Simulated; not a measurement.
# Si2Ru2Dy, RPBE: a self-consistent calculation at fixed positions

Program: an electronic-structure code (development build), plane waves with its own PAW datasets. The cell is a known structure type with other elements put in, at an estimated volume. It was generated, and needn't be a real material.

## Input

Lengths are in Å, energies in eV and positions fractional. Keys for the starting density, mixing and convergence are left out.

```yaml
crystal:
  lattice:
    - [0.0, 4.061049, 0.0]
    - [4.061049, 0.0, 0.0]
    - [2.030524, 2.030524, -4.949214]
  atoms:
    - { symbol: Si, position: [0.378, 0.378, 0.244] }
    - { symbol: Si, position: [0.622, 0.622, 0.756] }
    - { symbol: Ru, position: [0.75, 0.25, 0.5] }
    - { symbol: Ru, position: [0.25, 0.75, 0.5] }
    - { symbol: Dy, position: [0.0, 0.0, 0.0] }
kpoints:
  mp_grid: { grid: [5, 5, 4], shift: [0.5, 0.5, 0.5] }
magnetization:
  spin_polarized: false
scf:
  occupations: { method: fermi_dirac }
  lower_state_search: "off"
hamiltonian:
  pseudopotentials: { kind: paw }
  xc: rpbe
basis:
  ecutwfc: 420
```

## Result

- Free energy: -23666.7507 eV per cell, -4733.3501 eV per atom (its zero depends on the PAW datasets)
- Energy extrapolated to zero smearing: -23666.3292 eV per cell
- Valence electrons: 60
- k-points at the start of the run: 30
- Spin: not polarised

Electrons near each atom are the smooth valence density's integral over a sphere (radii in Å: Si 1.40, Ru 1.40, Dy 1.40). The spheres may overlap, only waves up to 11 Å⁻¹ are summed, and the values aren't ionic charges.

| Atom | Electrons |
|---|---|
| Si 1 | 4.00 |
| Si 2 | 4.00 |
| Ru 3 | 15.46 |
| Ru 4 | 15.46 |
| Dy 5 | 17.89 |

Long-wave Fourier components of the smooth valence density, as its integral over the cell times exp(-iG·r), in electrons:

| h k l | d, Å | Re | Im |
|---|---|---|---|
| 0 0 1 | 4.949 | -9.79 | 0.00 |
| 1 0 1 | 3.757 | 12.0 | 0.00 |
| 0 1 0 | 3.757 | 12.0 | 0.00 |
| 0 1 1 | 3.757 | 12.0 | 0.00 |
| 1 0 0 | 3.757 | 12.0 | 0.00 |
| 1 1 1 | 2.872 | -4.40 | 0.00 |
| 1 -1 0 | 2.872 | -4.40 | 0.00 |
| 0 1 2 | 2.561 | 12.0 | 0.00 |
| 0 1 -1 | 2.561 | 12.0 | 0.00 |
| 1 0 2 | 2.561 | 12.0 | 0.00 |
| 1 0 -1 | 2.561 | 12.0 | 0.00 |
| 1 1 0 | 2.484 | 26.7 | 0.00 |
| 1 1 2 | 2.484 | 26.7 | 0.00 |
| 1 -1 1 | 2.484 | 26.7 | 0.00 |

This state isn't known to be the ground state.
